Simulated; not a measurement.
# Ta4Te8Ir4, PBE: a self-consistent calculation at fixed positions

Program: an electronic-structure code (development build), plane waves with its own PAW datasets. The cell is a known structure type with other elements put in, at an estimated volume. It was generated, and needn't be a real material.

## Input

Lengths are in Å, energies in eV and positions fractional. Keys for the starting density, mixing and convergence are left out.

```yaml
crystal:
  lattice:
    - [8.217199, 0.0, 0.0]
    - [0.0, 6.314696, 0.0]
    - [-3.540953, 0.0, 7.013235]
  atoms:
    - { symbol: Ta, position: [0.4904, 0.4846, 0.1994] }
    - { symbol: Ta, position: [0.5096, 0.9846, 0.3006] }
    - { symbol: Ta, position: [0.5096, 0.5154, 0.8006] }
    - { symbol: Ta, position: [0.4904, 0.0154, 0.6994] }
    - { symbol: Te, position: [0.1804, 0.7501, 0.091] }
    - { symbol: Te, position: [0.8196, 0.2501, 0.409] }
    - { symbol: Te, position: [0.8196, 0.2499, 0.909] }
    - { symbol: Te, position: [0.1804, 0.7499, 0.591] }
    - { symbol: Te, position: [0.7276, 0.7431, 0.6378] }
    - { symbol: Te, position: [0.2724, 0.2431, 0.8622] }
    - { symbol: Te, position: [0.2724, 0.2569, 0.3622] }
    - { symbol: Te, position: [0.7276, 0.7569, 0.1378] }
    - { symbol: Ir, position: [0.3985, 0.6526, 0.4442] }
    - { symbol: Ir, position: [0.6015, 0.1526, 0.0558] }
    - { symbol: Ir, position: [0.6015, 0.3474, 0.5558] }
    - { symbol: Ir, position: [0.3985, 0.8474, 0.9442] }
kpoints:
  mp_grid: { grid: [3, 3, 3], shift: [0.0, 0.0, 0.0] }
magnetization:
  spin_polarized: false
scf:
  occupations: { method: fermi_dirac, width: 0.1218 }
  lower_state_search: "off"
hamiltonian:
  pseudopotentials: { kind: paw }
  xc: pbe
basis:
  ecutwfc: 420
```

## Result

- Free energy: -143311.2391 eV per cell, -8956.9524 eV per atom (its zero depends on the PAW datasets)
- Energy extrapolated to zero smearing: -143311.0335 eV per cell
- Valence electrons: 248
- k-points at the start of the run: 10
- Spin: not polarised

Electrons near each atom are the smooth valence density's integral over a sphere (radii in Å: Ta 1.40, Te 1.40, Ir 1.40). The spheres may overlap, only waves up to 11 Å⁻¹ are summed, and the values aren't ionic charges.

| Atom | Electrons |
|---|---|
| Ta 1 | 11.39 |
| Ta 2 | 11.39 |
| Ta 3 | 11.39 |
| Ta 4 | 11.39 |
| Te 5 | 14.28 |
| Te 6 | 14.28 |
| Te 7 | 14.28 |
| Te 8 | 14.28 |
| Te 9 | 14.34 |
| Te 10 | 14.34 |
| Te 11 | 14.34 |
| Te 12 | 14.34 |
| Ir 13 | 16.66 |
| Ir 14 | 16.66 |
| Ir 15 | 16.66 |
| Ir 16 | 16.66 |

Long-wave Fourier components of the smooth valence density, as its integral over the cell times exp(-iG·r), in electrons:

| h k l | d, Å | Re | Im |
|---|---|---|---|
| 1 0 0 | 7.335 | -78.9 | 0.00 |
| 1 1 0 | 4.786 | 22.2 | 0.00 |
| 1 -1 0 | 4.786 | -22.2 | 0.00 |
| 0 1 1 | 4.693 | 18.6 | 0.00 |
| 0 1 -1 | 4.693 | 18.6 | 0.00 |
| 1 1 -1 | 4.639 | -21.7 | 0.00 |
| 1 -1 -1 | 4.639 | -21.7 | 0.00 |
| 1 0 -2 | 3.926 | -18.4 | 0.00 |
| 2 0 0 | 3.668 | -24.3 | 0.00 |
| 0 0 2 | 3.507 | 20.9 | 0.00 |
| 1 1 1 | 3.502 | -1.92 | 0.00 |
| 1 -1 1 | 3.502 | -1.92 | 0.00 |
| 2 1 -1 | 3.436 | 8.92 | 0.00 |
| 2 -1 -1 | 3.436 | 8.92 | 0.00 |

This state isn't known to be the ground state.
